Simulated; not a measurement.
# F11NaZr2Ag, PBE: a self-consistent calculation at fixed positions

Program: an electronic-structure code (development build), plane waves with its own PAW datasets. The cell is disordered. It was generated, and needn't be a real material.

## Input

Lengths are in Å, energies in eV and positions fractional. Keys for the starting density, mixing and convergence are left out.

```yaml
crystal:
  lattice:
    - [5.869644, -1.28432, -0.082874]
    - [-0.130392, 6.71248, 0.662421]
    - [0.927365, -0.950004, 6.164776]
  atoms:
    - { symbol: F, position: [0.493411, 0.984442, 0.461639] }
    - { symbol: F, position: [0.330855, 0.050345, 0.734717] }
    - { symbol: F, position: [0.529007, 0.317642, 0.744617] }
    - { symbol: F, position: [0.415968, 0.86945, 0.188046] }
    - { symbol: Na, position: [0.132203, 0.427732, 0.690611] }
    - { symbol: F, position: [0.088402, 0.473851, 0.11846] }
    - { symbol: F, position: [0.177276, 0.93514, 0.42048] }
    - { symbol: F, position: [0.03083, 0.014186, 0.906529] }
    - { symbol: Zr, position: [0.721595, 0.716169, 0.611561] }
    - { symbol: Zr, position: [0.492881, 0.368226, 0.18989] }
    - { symbol: F, position: [0.718468, 0.879546, 0.025964] }
    - { symbol: F, position: [0.180946, 0.659449, 0.340099] }
    - { symbol: F, position: [0.784212, 0.156381, 0.926402] }
    - { symbol: F, position: [0.015517, 0.720298, 0.042602] }
    - { symbol: Ag, position: [0.912208, 0.133624, 0.293801] }
kpoints:
  mp_grid: { grid: [3, 3, 3], shift: [0.5, 0.0, 0.0] }
magnetization:
  spin_polarized: false
scf:
  occupations: { method: methfessel_paxton, width: 0.255 }
  lower_state_search: "off"
hamiltonian:
  pseudopotentials: { kind: paw }
  xc: pbe
basis:
  ecutwfc: 420
```

## Result

- Free energy: -26309.4239 eV per cell, -1753.9616 eV per atom (its zero depends on the PAW datasets)
- Energy extrapolated to zero smearing: -26309.4371 eV per cell
- Valence electrons: 129
- k-points at the start of the run: 14
- Spin: not polarised

Electrons near each atom are the smooth valence density's integral over a sphere (radii in Å: F 0.96, Na 1.40, Zr 1.40, Ag 1.40). The spheres may overlap, only waves up to 11 Å⁻¹ are summed, and the values aren't ionic charges.

| Atom | Electrons |
|---|---|
| F 1 | 6.53 |
| F 2 | 6.47 |
| F 3 | 6.54 |
| F 4 | 6.49 |
| Na 5 | 8.13 |
| F 6 | 6.55 |
| F 7 | 6.53 |
| F 8 | 6.48 |
| Zr 9 | 9.38 |
| Zr 10 | 9.38 |
| F 11 | 6.51 |
| F 12 | 6.54 |
| F 13 | 6.57 |
| F 14 | 6.50 |
| Ag 15 | 17.74 |

Long-wave Fourier components of the smooth valence density, as its integral over the cell times exp(-iG·r), in electrons:

| h k l | d, Å | Re | Im |
|---|---|---|---|
| 0 1 0 | 6.560 | 20.3 | -4.53 |
| 0 0 1 | 6.221 | 3.93 | -15.5 |
| 1 0 0 | 5.774 | 11.3 | -0.99 |
| 1 -1 0 | 4.924 | -4.45 | 8.31 |
| 1 0 1 | 4.599 | 6.51 | -0.27 |
| 0 1 -1 | 4.559 | -5.53 | 2.28 |
| 0 1 1 | 4.470 | 1.71 | -8.35 |
| 1 -1 1 | 4.168 | 16.9 | 15.5 |
| 1 0 -1 | 3.941 | 10.3 | 17.4 |
| 1 1 0 | 3.916 | 5.43 | 8.87 |
| 1 -1 -1 | 3.613 | -12.1 | -8.01 |
| 1 1 1 | 3.461 | 4.44 | -5.08 |
| 0 2 0 | 3.280 | 7.77 | 1.69 |
| 1 1 -1 | 3.184 | 5.10 | 32.4 |

This state isn't known to be the ground state.
